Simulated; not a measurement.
# SiRb4Na3, PBE0: a self-consistent calculation at fixed positions

Program: an electronic-structure code (development build), plane waves with its own PAW datasets. The cell is a known structure type with other elements put in, at an estimated volume. It was generated, and needn't be a real material.

## Input

Lengths are in Å, energies in eV and positions fractional. Keys for the starting density, mixing and convergence are left out.

```yaml
crystal:
  lattice:
    - [-4.12886, 4.12886, 4.12886]
    - [4.12886, -4.12886, 4.12886]
    - [4.12886, 4.12886, -4.12886]
  atoms:
    - { symbol: Si, position: [0.0, 0.0, 0.0] }
    - { symbol: Rb, position: [0.3804, 0.3804, 0.3804] }
    - { symbol: Rb, position: [0.6196, 0.0, 0.0] }
    - { symbol: Rb, position: [0.0, 0.0, 0.6196] }
    - { symbol: Rb, position: [0.0, 0.6196, 0.0] }
    - { symbol: Na, position: [0.0, 0.5, 0.5] }
    - { symbol: Na, position: [0.5, 0.0, 0.5] }
    - { symbol: Na, position: [0.5, 0.5, 0.0] }
kpoints:
  mp_grid: { grid: [2, 2, 2], shift: [0, 0, 0] }
magnetization:
  spin_polarized: false
scf:
  occupations: { method: fermi_dirac }
hamiltonian:
  pseudopotentials: { kind: paw }
  xc: pbe0
basis:
  ecutwfc: 420
```

## Result

The hybrid ran on the mesh above. Its free energy and density were then corrected to a 3×3×3 mesh, by adding the change that a PBE run showed between the two meshes.

- Free energy: -18168.5809 eV per cell, -2271.0726 eV per atom (its zero depends on the PAW datasets)
- Valence electrons: 67
- k-points at the start of the run: 3
- Spin: not polarised

Electrons near each atom are the smooth valence density's integral over a sphere (radii in Å: Si 1.40, Rb 1.40, Na 1.40). The spheres may overlap, only waves up to 11 Å⁻¹ are summed, and the values aren't ionic charges.

| Atom | Electrons |
|---|---|
| Si 1 | 3.20 |
| Rb 2 | 7.55 |
| Rb 3 | 7.55 |
| Rb 4 | 7.55 |
| Rb 5 | 7.55 |
| Na 6 | 8.28 |
| Na 7 | 8.28 |
| Na 8 | 8.28 |

Long-wave Fourier components of the smooth valence density, as its integral over the cell times exp(-iG·r), in electrons:

| h k l | d, Å | Re | Im |
|---|---|---|---|
| 0 0 1 | 5.839 | -1.11 | 0.00 |
| 0 1 0 | 5.839 | -1.11 | 0.00 |
| 0 1 -1 | 5.839 | -1.11 | 0.00 |
| 1 0 0 | 5.839 | -1.11 | 0.00 |
| 1 0 -1 | 5.839 | -1.11 | 0.00 |
| 1 -1 0 | 5.839 | -1.11 | 0.00 |
| 1 1 -1 | 4.129 | 7.71 | 0.00 |
| 1 -1 1 | 4.129 | 7.71 | 0.00 |
| 1 -1 -1 | 4.129 | 7.71 | 0.00 |
| 0 1 1 | 3.371 | -7.31 | 11.1 |
| 0 1 -2 | 3.371 | -7.31 | 11.1 |
| 0 2 -1 | 3.371 | -7.31 | -11.1 |
| 1 0 1 | 3.371 | -7.31 | 11.1 |
| 1 0 -2 | 3.371 | -7.31 | 11.1 |

This state isn't known to be the ground state.
